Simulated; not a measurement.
# Sr2B2Cl6, PBE: a self-consistent calculation at fixed positions

Program: an electronic-structure code (development build), plane waves with its own PAW datasets. The cell is a known structure type with other elements put in, at an estimated volume. It was generated, and needn't be a real material.

## Input

Lengths are in Å, energies in eV and positions fractional. Keys for the starting density, mixing and convergence are left out.

```yaml
crystal:
  lattice:
    - [6.616984, 0.0, 0.0]
    - [-3.308492, 5.73048, 0.0]
    - [0.0, 0.0, 5.209206]
  atoms:
    - { symbol: Sr, position: [0.33333, 0.66667, 0.24064] }
    - { symbol: Sr, position: [0.66667, 0.33333, 0.74064] }
    - { symbol: B, position: [0.0, 0.0, 0.99046] }
    - { symbol: B, position: [0.0, 0.0, 0.49046] }
    - { symbol: Cl, position: [0.16846, 0.33692, 0.73768] }
    - { symbol: Cl, position: [0.66308, 0.83154, 0.74047] }
    - { symbol: Cl, position: [0.16846, 0.83154, 0.74047] }
    - { symbol: Cl, position: [0.83154, 0.66308, 0.24047] }
    - { symbol: Cl, position: [0.33692, 0.16846, 0.24047] }
    - { symbol: Cl, position: [0.83154, 0.16846, 0.24047] }
kpoints:
  mp_grid: { grid: [3, 3, 4], shift: [0.0, 0.0, 0.0] }
magnetization:
  spin_polarized: false
scf:
  occupations: { method: gaussian, width: 0.0993 }
  lower_state_search: "off"
hamiltonian:
  pseudopotentials: { kind: paw }
  xc: pbe
basis:
  ecutwfc: 420
```

## Result

- Free energy: -13883.1184 eV per cell, -1388.3118 eV per atom (its zero depends on the PAW datasets)
- Energy extrapolated to zero smearing: -13883.1169 eV per cell
- Valence electrons: 68
- k-points at the start of the run: 14
- Spin: not polarised

Electrons near each atom are the smooth valence density's integral over a sphere (radii in Å: Sr 1.40, B 1.15, Cl 1.28). The spheres may overlap, only waves up to 11 Å⁻¹ are summed, and the values aren't ionic charges.

| Atom | Electrons |
|---|---|
| Sr 1 | 7.92 |
| Sr 2 | 7.92 |
| B 3 | 2.33 |
| B 4 | 2.34 |
| Cl 5 | 6.27 |
| Cl 6 | 6.27 |
| Cl 7 | 6.27 |
| Cl 8 | 6.27 |
| Cl 9 | 6.27 |
| Cl 10 | 6.27 |

Long-wave Fourier components of the smooth valence density, as its integral over the cell times exp(-iG·r), in electrons:

| h k l | d, Å | Re | Im |
|---|---|---|---|
| 0 1 0 | 5.731 | 2.46 | 0.00 |
| 1 0 0 | 5.731 | 2.46 | 0.00 |
| 1 -1 0 | 5.731 | 2.46 | 0.00 |
| 0 0 1 | 5.209 | -0.10 | -0.01 |
| 0 1 1 | 3.855 | 1.86 | 0.17 |
| 0 1 -1 | 3.855 | -1.77 | 0.16 |
| 1 0 1 | 3.855 | -1.86 | -0.03 |
| 1 0 -1 | 3.855 | 1.78 | -0.02 |
| 1 -1 1 | 3.855 | 1.78 | 0.02 |
| 1 -1 -1 | 3.855 | -1.86 | 0.03 |
| 1 1 0 | 3.308 | 5.15 | 0.00 |
| 1 -2 0 | 3.308 | 5.15 | 0.00 |
| 2 -1 0 | 3.308 | 5.15 | 0.00 |
| 0 2 0 | 2.865 | -12.0 | 0.00 |

This state isn't known to be the ground state.
